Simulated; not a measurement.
# Cu2As2O7, r2SCAN: a self-consistent calculation at fixed positions

Program: an electronic-structure code (development build), plane waves with its own PAW datasets. The cell is strained, with displaced atoms. It was generated, and needn't be a real material.

## Input

Lengths are in Å, energies in eV and positions fractional. Keys for the starting density, mixing and convergence are left out.

```yaml
crystal:
  lattice:
    - [3.409844, 3.993159, 0.024304]
    - [3.380304, -3.967826, 0.042893]
    - [1.564615, 0.016254, -4.47678]
  atoms:
    - { symbol: Cu, position: [0.317743, 0.690008, 0.492695] }
    - { symbol: Cu, position: [0.683424, 0.312358, 0.500815] }
    - { symbol: As, position: [0.198613, 0.201217, 0.101661] }
    - { symbol: As, position: [0.793727, 0.788761, 0.905426] }
    - { symbol: O, position: [0.003685, 0.99674, 0.997834] }
    - { symbol: O, position: [0.394648, 0.405587, 0.755465] }
    - { symbol: O, position: [0.599862, 0.599662, 0.242121] }
    - { symbol: O, position: [0.390214, 0.069127, 0.297456] }
    - { symbol: O, position: [0.940542, 0.610416, 0.69609] }
    - { symbol: O, position: [0.605791, 0.935924, 0.692918] }
    - { symbol: O, position: [0.053421, 0.389245, 0.297072] }
kpoints:
  mp_grid: { grid: [4, 4, 4], shift: [0.0, 0.0, 0.0] }
magnetization:
  spin_polarized: false
scf:
  occupations: { method: tetrahedron }
  lower_state_search: "off"
hamiltonian:
  pseudopotentials: { kind: paw }
  xc: r2scan
basis:
  ecutwfc: 500
```

## Result

- Free energy: -26963.4694 eV per cell, -2451.2245 eV per atom (its zero depends on the PAW datasets)
- Valence electrons: 110
- k-points at the start of the run: 36
- Spin: not polarised

Electrons near each atom are the smooth valence density's integral over a sphere (radii in Å: Cu 1.40, As 1.40, O 0.95). The spheres may overlap, only waves up to 11 Å⁻¹ are summed, and the values aren't ionic charges.

| Atom | Electrons |
|---|---|
| Cu 1 | 19.22 |
| Cu 2 | 19.20 |
| As 3 | 17.30 |
| As 4 | 17.08 |
| O 5 | 6.19 |
| O 6 | 5.82 |
| O 7 | 5.87 |
| O 8 | 5.85 |
| O 9 | 5.84 |
| O 10 | 5.78 |
| O 11 | 5.85 |

Long-wave Fourier components of the smooth valence density, as its integral over the cell times exp(-iG·r), in electrons:

| h k l | d, Å | Re | Im |
|---|---|---|---|
| 1 0 0 | 5.017 | -8.20 | 0.03 |
| 0 1 0 | 4.990 | -7.97 | 0.39 |
| 0 0 1 | 4.492 | -14.7 | -1.19 |
| 1 -1 0 | 3.980 | 5.97 | -0.35 |
| 1 0 1 | 3.868 | 6.19 | -0.13 |
| 0 1 1 | 3.841 | 4.93 | 0.03 |
| 1 1 0 | 3.216 | 2.25 | -1.44 |
| 1 1 1 | 3.133 | -53.0 | -0.95 |
| 0 1 -1 | 2.993 | 32.7 | 0.50 |
| 1 0 -1 | 2.991 | 34.6 | 0.05 |
| 1 -1 1 | 2.986 | 43.6 | -0.14 |
| 1 -1 -1 | 2.972 | 42.8 | -0.32 |
| 2 0 0 | 2.508 | -18.3 | -0.40 |
| 0 2 0 | 2.495 | -20.6 | -0.74 |

This state isn't known to be the ground state.
